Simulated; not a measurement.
# Na12F11N, r2SCAN: a self-consistent calculation at fixed positions

Program: an electronic-structure code (development build), plane waves with its own PAW datasets. The cell is a crystal's, with a point defect. It was generated, and needn't be a real material.

## Input

Lengths are in Å, energies in eV and positions fractional. Keys for the starting density, mixing and convergence are left out.

```yaml
crystal:
  lattice:
    - [0.0, 4.58577926, 4.58577926]
    - [4.58577926, 0.0, 4.58577926]
    - [6.8786689, 6.8786689, 0.0]
  atoms:
    - { symbol: Na, position: [0.0, 0.0, 0.0] }
    - { symbol: Na, position: [0.0, 0.0, 0.333333333] }
    - { symbol: Na, position: [0.996450093, 0.996450093, 0.669033272] }
    - { symbol: Na, position: [0.996450093, 0.503549907, 0.997633395] }
    - { symbol: Na, position: [0.0, 0.5, 0.333333333] }
    - { symbol: Na, position: [0.996450093, 0.503549907, 0.669033272] }
    - { symbol: Na, position: [0.503549907, 0.996450093, 0.997633395] }
    - { symbol: Na, position: [0.5, 0.0, 0.333333333] }
    - { symbol: Na, position: [0.503549907, 0.996450093, 0.669033272] }
    - { symbol: Na, position: [0.503549907, 0.503549907, 0.997633395] }
    - { symbol: Na, position: [0.5, 0.5, 0.333333333] }
    - { symbol: Na, position: [0.5, 0.5, 0.666666667] }
    - { symbol: F, position: [0.25, 0.25, 0.166666667] }
    - { symbol: F, position: [0.25, 0.25, 0.5] }
    - { symbol: F, position: [0.25, 0.25, 0.833333333] }
    - { symbol: F, position: [0.25, 0.75, 0.166666667] }
    - { symbol: F, position: [0.25, 0.75, 0.5] }
    - { symbol: F, position: [0.25, 0.75, 0.833333333] }
    - { symbol: F, position: [0.75, 0.25, 0.166666667] }
    - { symbol: F, position: [0.75, 0.25, 0.5] }
    - { symbol: F, position: [0.75, 0.25, 0.833333333] }
    - { symbol: F, position: [0.75, 0.75, 0.166666667] }
    - { symbol: F, position: [0.75, 0.75, 0.5] }
    - { symbol: "N", position: [0.75, 0.75, 0.833333333], spin: 2.0 }
kpoints:
  mp_grid: { grid: [4, 4, 3], shift: [0.0, 0.0, 0.5] }
magnetization:
  spin_polarized: true
scf:
  occupations: { method: gaussian, width: 0.0727 }
hamiltonian:
  pseudopotentials: { kind: paw }
  xc: r2scan
basis:
  ecutwfc: 500
```

## Result

- Free energy: -27185.3869 eV per cell, -1132.7245 eV per atom (its zero depends on the PAW datasets)
- Energy extrapolated to zero smearing: -27185.3869 eV per cell
- Valence electrons: 190
- k-points at the start of the run: 17
- Spin: collinear
- Total spin moment of the cell: about 2.0 μB

Electrons near each atom are the smooth valence density's integral over a sphere (radii in Å: Na 1.40, F 0.96, N 1.02). The spheres may overlap, only waves up to 11 Å⁻¹ are summed, and the values aren't ionic charges. The spin moments are the program's own, from other spheres that don't overlap.

| Atom | Electrons | Spin moment, μB |
|---|---|---|
| Na 1 | 8.48 | 0.00 |
| Na 2 | 8.48 | 0.00 |
| Na 3 | 8.51 | 0.01 |
| Na 4 | 8.54 | 0.01 |
| Na 5 | 8.48 | 0.00 |
| Na 6 | 8.54 | 0.01 |
| Na 7 | 8.54 | 0.01 |
| Na 8 | 8.48 | 0.00 |
| Na 9 | 8.54 | 0.01 |
| Na 10 | 8.51 | 0.01 |
| Na 11 | 8.48 | 0.00 |
| Na 12 | 8.48 | 0.00 |
| F 13 | 6.75 | 0.00 |
| F 14 | 6.75 | 0.00 |
| F 15 | 6.76 | 0.00 |
| F 16 | 6.76 | 0.01 |
| F 17 | 6.76 | 0.01 |
| F 18 | 6.75 | 0.01 |
| F 19 | 6.76 | 0.01 |
| F 20 | 6.76 | 0.01 |
| F 21 | 6.75 | 0.01 |
| F 22 | 6.76 | 0.01 |
| F 23 | 6.76 | 0.01 |
| N 24 | 4.49 | 1.52 |

Long-wave Fourier components of the smooth valence density, as its integral over the cell times exp(-iG·r), in electrons:

| h k l | d, Å | Re | Im |
|---|---|---|---|
| 0 0 1 | 7.943 | -0.70 | -1.21 |
| 1 1 1 | 5.616 | 0.62 | 1.07 |
| 0 1 1 | 5.295 | 1.52 | -0.88 |
| 1 0 1 | 5.295 | 1.52 | -0.88 |
| 0 1 0 | 5.295 | 0.00 | -1.15 |
| 1 0 0 | 5.295 | 0.00 | -1.15 |
| 1 1 2 | 4.586 | -0.54 | 0.94 |
| 1 1 0 | 4.586 | 2.05 | 0.00 |
| 0 0 2 | 3.971 | 0.47 | -0.81 |
| 0 1 2 | 3.853 | 2.12 | 1.22 |
| 1 0 2 | 3.853 | 2.12 | 1.22 |
| 1 0 -1 | 3.853 | -1.36 | -0.79 |
| 0 1 -1 | 3.853 | -1.36 | -0.79 |
| 1 1 3 | 3.243 | -2.02 | 0.00 |

This state isn't known to be the ground state.
